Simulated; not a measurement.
# Ge4Rh4Lu4, r2SCAN: a self-consistent calculation at fixed positions

Program: an electronic-structure code (development build), plane waves with its own PAW datasets. The cell is strained, with displaced atoms. It was generated, and needn't be a real material.

## Input

Lengths are in Å, energies in eV and positions fractional. Keys for the starting density, mixing and convergence are left out.

```yaml
crystal:
  lattice:
    - [6.813785, 0.016694, -0.014602]
    - [0.010449, 4.283031, -0.088744]
    - [-0.016243, -0.157723, 7.831007]
  atoms:
    - { symbol: Ge, position: [0.791683, 0.219943, 0.612669] }
    - { symbol: Ge, position: [0.719441, 0.741404, 0.121621] }
    - { symbol: Ge, position: [0.283805, 0.261745, 0.878627] }
    - { symbol: Ge, position: [0.211258, 0.709654, 0.373661] }
    - { symbol: Rh, position: [0.156052, 0.241496, 0.546615] }
    - { symbol: Rh, position: [0.327787, 0.749617, 0.075735] }
    - { symbol: Rh, position: [0.648225, 0.317475, 0.915927] }
    - { symbol: Rh, position: [0.849159, 0.764367, 0.428053] }
    - { symbol: Lu, position: [0.483509, 0.257471, 0.306399] }
    - { symbol: Lu, position: [0.996686, 0.672313, 0.797298] }
    - { symbol: Lu, position: [0.022694, 0.26687, 0.18334] }
    - { symbol: Lu, position: [0.518876, 0.706793, 0.673747] }
kpoints:
  mp_grid: { grid: [3, 4, 3], shift: [0.0, 0.5, 0.0] }
magnetization:
  spin_polarized: false
scf:
  occupations: { method: fermi_dirac, width: 0.0418 }
  lower_state_search: "off"
hamiltonian:
  pseudopotentials: { kind: paw }
  xc: r2scan
basis:
  ecutwfc: 500
```

## Result

- Free energy: -101857.9154 eV per cell, -8488.1596 eV per atom (its zero depends on the PAW datasets)
- Energy extrapolated to zero smearing: -101857.8947 eV per cell
- Valence electrons: 224
- k-points at the start of the run: 18
- Spin: not polarised

Electrons near each atom are the smooth valence density's integral over a sphere (radii in Å: Ge 1.40, Rh 1.40, Lu 1.40). The spheres may overlap, only waves up to 11 Å⁻¹ are summed, and the values aren't ionic charges.

| Atom | Electrons |
|---|---|
| Ge 1 | 13.29 |
| Ge 2 | 13.10 |
| Ge 3 | 13.16 |
| Ge 4 | 13.37 |
| Rh 5 | 16.37 |
| Rh 6 | 16.34 |
| Rh 7 | 16.39 |
| Rh 8 | 16.36 |
| Lu 9 | 22.90 |
| Lu 10 | 22.91 |
| Lu 11 | 22.89 |
| Lu 12 | 22.89 |

Long-wave Fourier components of the smooth valence density, as the integral over the cell of the density times exp(-iG·r), in electrons:

| h k l | d, Å | Re | Im |
|---|---|---|---|
| 0 0 1 | 7.826 | -4.38 | -2.64 |
| 1 0 0 | 6.814 | 2.46 | -3.99 |
| 1 0 -1 | 5.149 | 5.80 | -1.94 |
| 1 0 1 | 5.129 | -14.7 | -3.13 |
| 0 1 0 | 4.280 | -24.0 | -2.00 |
| 0 0 2 | 3.913 | -20.5 | -2.99 |
| 0 1 -1 | 3.822 | 10.4 | 8.54 |
| 0 1 1 | 3.692 | -25.4 | -12.2 |
| 1 1 0 | 3.632 | -8.98 | 0.63 |
| 1 -1 0 | 3.617 | 7.44 | 0.67 |
| 2 0 0 | 3.407 | 16.2 | -5.54 |
| 1 0 -2 | 3.399 | -11.1 | 0.07 |
| 1 0 2 | 3.387 | 11.6 | -0.72 |
| 1 1 -1 | 3.342 | -1.37 | -7.52 |

This state isn't known to be the ground state.
